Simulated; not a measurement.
# Mg2Br2O6, r2SCAN: a self-consistent calculation at fixed positions

Program: an electronic-structure code (development build), plane waves with its own PAW datasets. The cell is a known structure type with other elements put in, then strained and with its atoms displaced. It was generated, and needn't be a real material.

## Input

Lengths are in Å, energies in eV and positions fractional. Keys for the starting density, mixing and convergence are left out.

```yaml
crystal:
  lattice:
    - [2.657497, 4.558228, 0.010601]
    - [-2.611465, 4.531651, 0.097245]
    - [-2.707198, 1.559457, 4.961681]
  atoms:
    - { symbol: Mg, position: [0.358949, 0.251775, 0.086647] }
    - { symbol: Mg, position: [0.697125, 0.683786, 0.906663] }
    - { symbol: Br, position: [0.134244, 0.76417, 0.439374] }
    - { symbol: Br, position: [0.862034, 0.296841, 0.56565] }
    - { symbol: O, position: [0.561956, 0.215141, 0.73386] }
    - { symbol: O, position: [0.210216, 0.807874, 0.732269] }
    - { symbol: O, position: [0.938844, 0.486473, 0.732261] }
    - { symbol: O, position: [0.475953, 0.792573, 0.259272] }
    - { symbol: O, position: [0.764349, 0.212317, 0.250487] }
    - { symbol: O, position: [0.052597, 0.540899, 0.275203] }
kpoints:
  mp_grid: { grid: [4, 5, 4], shift: [0.5, 0.5, 0.5] }
magnetization:
  spin_polarized: false
scf:
  occupations: { method: fermi_dirac, width: 0.0307 }
  lower_state_search: "off"
hamiltonian:
  pseudopotentials: { kind: paw }
  xc: r2scan
basis:
  ecutwfc: 500
```

## Result

- Free energy: -12837.5864 eV per cell, -1283.7586 eV per atom (its zero depends on the PAW datasets)
- Energy extrapolated to zero smearing: -12837.5854 eV per cell
- Valence electrons: 70
- k-points at the start of the run: 40
- Spin: not polarised

Electrons near each atom are the smooth valence density's integral over a sphere (radii in Å: Mg 1.40, Br 1.40, O 0.95). The spheres may overlap, only waves up to 11 Å⁻¹ are summed, and the values aren't ionic charges.

| Atom | Electrons |
|---|---|
| Mg 1 | 9.37 |
| Mg 2 | 9.37 |
| Br 3 | 6.68 |
| Br 4 | 6.64 |
| O 5 | 5.63 |
| O 6 | 5.71 |
| O 7 | 5.75 |
| O 8 | 5.69 |
| O 9 | 5.70 |
| O 10 | 5.61 |

Long-wave Fourier components of the smooth valence density, as its integral over the cell times exp(-iG·r), in electrons:

| h k l | d, Å | Re | Im |
|---|---|---|---|
| 0 0 1 | 4.897 | 2.64 | 0.27 |
| 0 1 1 | 4.384 | -4.00 | -3.68 |
| 1 0 0 | 4.350 | -0.73 | 3.04 |
| 1 1 0 | 4.312 | -4.91 | -0.60 |
| 1 0 -1 | 3.915 | -5.80 | -0.81 |
| 1 1 1 | 3.906 | -10.1 | 0.98 |
| 0 1 0 | 3.792 | -8.39 | 0.15 |
| 0 1 2 | 2.913 | -13.9 | -3.68 |
| 1 0 1 | 2.842 | -13.5 | 3.38 |
| 1 1 -1 | 2.824 | -13.9 | -0.66 |
| 2 1 0 | 2.638 | 9.21 | -1.78 |
| 1 -1 -1 | 2.633 | 5.21 | -3.81 |
| 1 2 1 | 2.614 | 0.47 | 3.24 |
| 1 1 2 | 2.495 | 2.32 | -1.17 |

This state isn't known to be the ground state.
